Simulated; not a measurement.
# Rh2ZnTe4, a composed functional: a self-consistent calculation at fixed positions

Program: an electronic-structure code (development build), plane waves with its own PAW datasets. The cell is a known structure type with other elements put in, then strained and with its atoms displaced. It was generated, and needn't be a real material.

## Input

Lengths are in Å, energies in eV and positions fractional. Keys for the starting density, mixing and convergence are left out.

```yaml
crystal:
  lattice:
    - [-0.107053, 5.796445, -0.062875]
    - [6.02329, -0.107053, -0.157242]
    - [3.115309, 2.907551, -5.824068]
  atoms:
    - { symbol: Rh, position: [0.515991, 0.522117, 0.969944] }
    - { symbol: Rh, position: [0.738536, 0.229495, 0.513661] }
    - { symbol: Zn, position: [0.033969, 0.015176, 0.977423] }
    - { symbol: Te, position: [0.374711, 0.347618, 0.776795] }
    - { symbol: Te, position: [0.611415, 0.104285, 0.270341] }
    - { symbol: Te, position: [0.864446, 0.856155, 0.747076] }
    - { symbol: Te, position: [0.147348, 0.635667, 0.239147] }
kpoints:
  mp_grid: { grid: [4, 4, 3], shift: [0.5, 0.5, 0.5] }
magnetization:
  spin_polarized: false
scf:
  occupations: { method: fermi_dirac }
  lower_state_search: "off"
hamiltonian:
  pseudopotentials: { kind: paw }
  xc: { exchange: pbe, correlation: none }
basis:
  ecutwfc: 420
```

## Result

- Free energy: -43567.1721 eV per cell, -6223.8817 eV per atom (its zero depends on the PAW datasets)
- Energy extrapolated to zero smearing: -43567.0813 eV per cell
- Valence electrons: 110
- k-points at the start of the run: 24
- Spin: not polarised

Electrons near each atom are the smooth valence density's integral over a sphere (radii in Å: Rh 1.40, Zn 1.40, Te 1.40). The spheres may overlap, only waves up to 11 Å⁻¹ are summed, and the values aren't ionic charges.

| Atom | Electrons |
|---|---|
| Rh 1 | 16.61 |
| Rh 2 | 16.33 |
| Zn 3 | 11.66 |
| Te 4 | 14.42 |
| Te 5 | 14.09 |
| Te 6 | 14.43 |
| Te 7 | 14.15 |

Long-wave Fourier components of the smooth valence density, as its integral over the cell times exp(-iG·r), in electrons:

| h k l | d, Å | Re | Im |
|---|---|---|---|
| 0 0 1 | 5.707 | 11.5 | 5.46 |
| 0 1 1 | 5.443 | -5.82 | 13.0 |
| 1 0 1 | 5.215 | -6.80 | -18.3 |
| 0 1 0 | 5.205 | 0.23 | -11.8 |
| 1 0 0 | 5.117 | -7.90 | 12.0 |
| 1 -1 0 | 4.252 | 9.56 | -1.08 |
| 1 1 1 | 4.096 | 9.68 | -6.83 |
| 1 -1 -1 | 3.445 | 30.9 | -45.4 |
| 1 1 2 | 3.415 | 31.9 | -39.3 |
| 1 -1 1 | 3.375 | 37.5 | 41.5 |
| 0 1 2 | 3.297 | 0.74 | -13.5 |
| 1 1 0 | 3.247 | 26.9 | 36.0 |
| 1 0 2 | 3.215 | 0.47 | 4.25 |
| 1 0 -1 | 3.147 | 1.37 | -14.5 |

This state isn't known to be the ground state.
